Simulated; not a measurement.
# Tl4Cl4PrO3Co, BLYP: a self-consistent calculation at fixed positions

Program: an electronic-structure code (development build), plane waves with its own PAW datasets. The cell is a stack of two films. It was generated, and needn't be a real material.

## Input

Lengths are in Å, energies in eV and positions fractional. Keys for the starting density, mixing and convergence are left out.

```yaml
crystal:
  lattice:
    - [3.80374, -0.026305, -0.059956]
    - [0.026305, -3.797735, -0.031343]
    - [-0.321359, 0.167997, 20.10006]
  atoms:
    - { symbol: Tl, position: [0.020955, 0.126968, 0.039006] }
    - { symbol: Tl, position: [0.007233, 0.16357, 0.252182] }
    - { symbol: Tl, position: [0.025429, 0.085703, 0.44089] }
    - { symbol: Tl, position: [0.033334, 0.129947, 0.638675] }
    - { symbol: Cl, position: [0.534184, 0.619678, 0.145541] }
    - { symbol: Cl, position: [0.466061, 0.673414, 0.338377] }
    - { symbol: Cl, position: [0.473255, 0.656408, 0.543099] }
    - { symbol: Cl, position: [0.521019, 0.611977, 0.726612] }
    - { symbol: Pr, position: [0.968887, 0.690865, 0.932741] }
    - { symbol: O, position: [0.448584, 0.624125, 0.837716] }
    - { symbol: O, position: [0.97146, 0.164593, 0.841351] }
    - { symbol: O, position: [0.426513, 0.113939, 0.9171] }
    - { symbol: Co, position: [0.432884, 0.16032, 0.834432] }
kpoints:
  mp_grid: { grid: [5, 5, 1], shift: [0.5, 0.5, 0.5] }
magnetization:
  spin_polarized: false
scf:
  occupations: { method: fermi_dirac, width: 0.0132 }
  lower_state_search: "off"
hamiltonian:
  pseudopotentials: { kind: paw }
  xc: blyp
basis:
  ecutwfc: 420
```

## Result

- Free energy: -64026.8305 eV per cell, -4925.1408 eV per atom (its zero depends on the PAW datasets)
- Energy extrapolated to zero smearing: -64026.8278 eV per cell
- Valence electrons: 128
- k-points at the start of the run: 13
- Spin: not polarised

Electrons near each atom are the smooth valence density's integral over a sphere (radii in Å: Tl 1.40, Cl 1.28, Pr 1.40, O 0.95, Co 1.39). The spheres may overlap, only waves up to 11 Å⁻¹ are summed, and the values aren't ionic charges.

| Atom | Electrons |
|---|---|
| Tl 1 | 11.31 |
| Tl 2 | 11.14 |
| Tl 3 | 11.13 |
| Tl 4 | 11.14 |
| Cl 5 | 6.14 |
| Cl 6 | 6.19 |
| Cl 7 | 6.17 |
| Cl 8 | 6.16 |
| Pr 9 | 10.47 |
| O 10 | 5.64 |
| O 11 | 5.66 |
| O 12 | 5.74 |
| Co 13 | 18.26 |

Long-wave Fourier components of the smooth valence density, as its integral over the cell times exp(-iG·r), in electrons:

| h k l | d, Å | Re | Im |
|---|---|---|---|
| 0 0 1 | 20.090 | 16.6 | 19.4 |
| 0 0 2 | 10.045 | -2.18 | 23.9 |
| 0 0 3 | 6.697 | -11.6 | 12.7 |
| 0 0 4 | 5.023 | -12.4 | -6.32 |
| 0 0 5 | 4.018 | 2.71 | -28.9 |
| 1 0 0 | 3.802 | 6.00 | -11.8 |
| 0 1 0 | 3.797 | 19.2 | -18.5 |
| 1 0 -1 | 3.757 | -9.47 | 14.5 |
| 0 1 -1 | 3.742 | -4.54 | -7.65 |
| 0 1 1 | 3.720 | 7.28 | -2.49 |
| 1 0 1 | 3.714 | 1.85 | -15.9 |
| 1 0 -2 | 3.594 | 8.83 | 11.7 |
| 0 1 -2 | 3.571 | -0.16 | -0.92 |
| 0 1 2 | 3.533 | 10.3 | 13.0 |

This state isn't known to be the ground state.
